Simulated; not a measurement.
# H4Br4Ir3ScB, r2SCAN: a self-consistent calculation at fixed positions

Program: an electronic-structure code (development build), plane waves with its own PAW datasets. The cell is a stack of two films. It was generated, and needn't be a real material.

## Input

Lengths are in Å, energies in eV and positions fractional. Keys for the starting density, mixing and convergence are left out.

```yaml
crystal:
  lattice:
    - [4.202661, -0.012435, 0.010577]
    - [-0.017316, 5.748085, -0.009777]
    - [0.031288, -0.020769, 12.348184]
  atoms:
    - { symbol: H, position: [0.028621, 0.236027, 0.198448] }
    - { symbol: H, position: [0.163749, 0.254424, 0.542123] }
    - { symbol: H, position: [0.180801, 0.766131, 0.139907] }
    - { symbol: H, position: [0.298204, 0.777031, 0.497838] }
    - { symbol: Br, position: [0.861561, 0.435283, 0.263139] }
    - { symbol: Br, position: [0.01033, 0.438645, 0.588806] }
    - { symbol: Br, position: [0.324568, 0.948139, 0.089029] }
    - { symbol: Br, position: [0.447057, 0.955162, 0.438746] }
    - { symbol: Ir, position: [0.014874, 0.892322, 0.784537] }
    - { symbol: Ir, position: [0.506426, 0.645257, 0.887346] }
    - { symbol: Ir, position: [0.017907, 0.364443, 0.770407] }
    - { symbol: Sc, position: [0.490021, 0.136404, 0.894393] }
    - { symbol: B, position: [0.039948, 0.639666, 0.899916] }
kpoints:
  mp_grid: { grid: [4, 3, 2], shift: [0.0, 0.5, 0.5] }
magnetization:
  spin_polarized: false
scf:
  occupations: { method: fermi_dirac }
  lower_state_search: "off"
hamiltonian:
  pseudopotentials: { kind: paw }
  xc: r2scan
basis:
  ecutwfc: 500
```

## Result

- Free energy: -49375.3976 eV per cell, -3798.1075 eV per atom (its zero depends on the PAW datasets)
- Energy extrapolated to zero smearing: -49375.3098 eV per cell
- Valence electrons: 97
- k-points at the start of the run: 12
- Spin: not polarised

Electrons near each atom are the smooth valence density's integral over a sphere (radii in Å: H 0.66, Br 1.40, Ir 1.40, Sc 1.40, B 1.15). The spheres may overlap, only waves up to 11 Å⁻¹ are summed, and the values aren't ionic charges.

| Atom | Electrons |
|---|---|
| H 1 | 0.59 |
| H 2 | 0.76 |
| H 3 | 0.74 |
| H 4 | 0.71 |
| Br 5 | 6.10 |
| Br 6 | 6.50 |
| Br 7 | 6.31 |
| Br 8 | 6.23 |
| Ir 9 | 15.92 |
| Ir 10 | 16.08 |
| Ir 11 | 16.00 |
| Sc 12 | 9.45 |
| B 13 | 3.15 |

Long-wave Fourier components of the smooth valence density, as its integral over the cell times exp(-iG·r), in electrons:

| h k l | d, Å | Re | Im |
|---|---|---|---|
| 0 0 1 | 12.348 | 21.1 | 40.8 |
| 0 0 2 | 6.174 | -18.6 | 29.3 |
| 0 1 0 | 5.748 | -2.20 | 3.73 |
| 0 1 -1 | 5.218 | 3.52 | 11.2 |
| 0 1 1 | 5.204 | -0.14 | 3.75 |
| 0 1 -2 | 4.214 | 13.3 | 5.58 |
| 1 0 0 | 4.203 | 8.80 | -7.47 |
| 0 1 2 | 4.200 | -1.77 | 6.19 |
| 0 0 3 | 4.116 | -26.2 | -1.23 |
| 1 0 1 | 3.985 | -7.85 | 11.8 |
| 1 0 -1 | 3.972 | -14.2 | -15.6 |
| 1 0 2 | 3.482 | -30.5 | -17.0 |
| 1 0 -2 | 3.466 | -25.8 | 9.32 |
| 1 -1 0 | 3.402 | -9.14 | 1.71 |

This state isn't known to be the ground state.
